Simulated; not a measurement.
# Sr2O2, PBE: a self-consistent calculation at fixed positions

Program: an electronic-structure code (development build), plane waves with its own PAW datasets. The cell is strained, with displaced atoms. It was generated, and needn't be a real material.

## Input

Lengths are in Å, energies in eV and positions fractional. Keys for the starting density, mixing and convergence are left out.

```yaml
crystal:
  lattice:
    - [-2.601689, 5.198233, 2.602435]
    - [2.601996, 0.001157, 2.600429]
    - [2.601629, 2.598324, 0.001524]
  atoms:
    - { symbol: Sr, position: [0.250368, 0.756221, 0.486954] }
    - { symbol: Sr, position: [0.742192, 0.247448, 0.508804] }
    - { symbol: O, position: [0.998035, 0.986722, 0.002578] }
    - { symbol: O, position: [0.497265, 0.49475, 0.992911] }
kpoints:
  mp_grid: { grid: [3, 6, 6], shift: [0.0, 0.5, 0.5] }
magnetization:
  spin_polarized: false
scf:
  occupations: { method: fermi_dirac }
  lower_state_search: "off"
hamiltonian:
  pseudopotentials: { kind: paw }
  xc: pbe
basis:
  ecutwfc: 420
```

## Result

- Free energy: -8229.2415 eV per cell, -2057.3104 eV per atom (its zero depends on the PAW datasets)
- Energy extrapolated to zero smearing: -8229.2415 eV per cell
- Valence electrons: 32
- k-points at the start of the run: 54
- Spin: not polarised

Electrons near each atom are the smooth valence density's integral over a sphere (radii in Å: Sr 1.40, O 0.95). The spheres may overlap, only waves up to 11 Å⁻¹ are summed, and the values aren't ionic charges.

| Atom | Electrons |
|---|---|
| Sr 1 | 8.13 |
| Sr 2 | 8.13 |
| O 3 | 5.61 |
| O 4 | 5.62 |

Long-wave Fourier components of the smooth valence density, as its integral over the cell times exp(-iG·r), in electrons:

| h k l | d, Å | Re | Im |
|---|---|---|---|
| 1 0 0 | 6.006 | -0.39 | -0.04 |
| 0 1 1 | 3.138 | 0.40 | -0.05 |
| 0 1 0 | 3.135 | 0.25 | 0.24 |
| 1 0 1 | 3.133 | -0.42 | -0.33 |
| 1 1 1 | 3.003 | -0.19 | 0.57 |
| 2 0 0 | 3.003 | -0.14 | -0.17 |
| 1 -1 0 | 3.002 | -0.16 | -0.73 |
| 0 0 1 | 3.001 | -0.13 | 0.01 |
| 1 -1 -1 | 2.602 | 16.0 | -0.32 |
| 1 1 0 | 2.600 | 16.0 | 0.70 |
| 2 0 1 | 2.598 | 16.0 | 0.82 |
| 2 1 1 | 2.386 | 0.08 | -0.07 |
| 1 0 -1 | 2.386 | 0.63 | 0.22 |
| 2 -1 0 | 2.386 | 0.15 | -0.21 |

This state isn't known to be the ground state.
